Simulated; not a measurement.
# Mo4Al4B4, a composed functional: a self-consistent calculation at fixed positions

Program: an electronic-structure code (development build), plane waves with its own PAW datasets. The cell is strained, with displaced atoms. It was generated, and needn't be a real material.

## Input

Lengths are in Å, energies in eV and positions fractional. Keys for the starting density, mixing and convergence are left out.

```yaml
crystal:
  lattice:
    - [3.152103, 0.000895, -0.011517]
    - [1.574103, -6.942502, 0.049689]
    - [0.022278, 0.049286, -6.065577]
  atoms:
    - { symbol: Mo, position: [0.414359, 0.171454, 0.373003] }
    - { symbol: Mo, position: [0.421528, 0.176572, 0.871642] }
    - { symbol: Mo, position: [0.59865, 0.826441, 0.134796] }
    - { symbol: Mo, position: [0.578192, 0.824235, 0.619028] }
    - { symbol: Al, position: [0.182477, 0.596325, 0.380336] }
    - { symbol: Al, position: [0.194397, 0.599552, 0.866879] }
    - { symbol: Al, position: [0.80897, 0.391195, 0.127153] }
    - { symbol: Al, position: [0.800419, 0.398922, 0.624248] }
    - { symbol: B, position: [0.964901, 0.07759, 0.115437] }
    - { symbol: B, position: [0.957113, 0.058602, 0.625558] }
    - { symbol: B, position: [0.028651, 0.940615, 0.386754] }
    - { symbol: B, position: [0.050723, 0.936255, 0.883046] }
kpoints:
  mp_grid: { grid: [6, 3, 3], shift: [0.5, 0.0, 0.5] }
magnetization:
  spin_polarized: false
scf:
  occupations: { method: fermi_dirac }
  lower_state_search: "off"
hamiltonian:
  pseudopotentials: { kind: paw }
  xc: { exchange: { b88: 0.39, pbe: 0.61 }, correlation: pbe }
basis:
  ecutwfc: 420
```

## Result

- Free energy: -22630.9449 eV per cell, -1885.9121 eV per atom (its zero depends on the PAW datasets)
- Energy extrapolated to zero smearing: -22630.9001 eV per cell
- Valence electrons: 80
- k-points at the start of the run: 27
- Spin: not polarised

Electrons near each atom are the smooth valence density's integral over a sphere (radii in Å: Mo 1.40, Al 1.40, B 1.15). The spheres may overlap, only waves up to 11 Å⁻¹ are summed, and the values aren't ionic charges.

| Atom | Electrons |
|---|---|
| Mo 1 | 13.22 |
| Mo 2 | 13.20 |
| Mo 3 | 13.08 |
| Mo 4 | 13.20 |
| Al 5 | 2.64 |
| Al 6 | 2.58 |
| Al 7 | 2.68 |
| Al 8 | 2.66 |
| B 9 | 3.48 |
| B 10 | 3.56 |
| B 11 | 3.55 |
| B 12 | 3.45 |

Long-wave Fourier components of the smooth valence density, as the integral over the cell of the density times exp(-iG·r), in electrons:

| h k l | d, Å | Re | Im |
|---|---|---|---|
| 0 1 0 | 6.942 | 24.9 | -0.30 |
| 0 0 1 | 6.065 | -1.01 | -0.51 |
| 0 1 -1 | 4.604 | -0.89 | -0.52 |
| 0 1 1 | 4.531 | 0.09 | -1.55 |
| 0 2 0 | 3.471 | -15.0 | -0.20 |
| 1 0 0 | 3.074 | -20.9 | 0.55 |
| 1 1 0 | 3.074 | -20.6 | 0.41 |
| 0 2 -1 | 3.034 | -0.34 | -0.41 |
| 0 0 2 | 3.032 | -0.39 | 0.06 |
| 0 2 1 | 2.992 | 0.15 | -0.16 |
| 0 1 -2 | 2.796 | -22.5 | 0.08 |
| 0 1 2 | 2.763 | 22.4 | 0.28 |
| 1 0 1 | 2.754 | 1.41 | 0.26 |
| 1 1 1 | 2.745 | 0.30 | 1.99 |

This state isn't known to be the ground state.
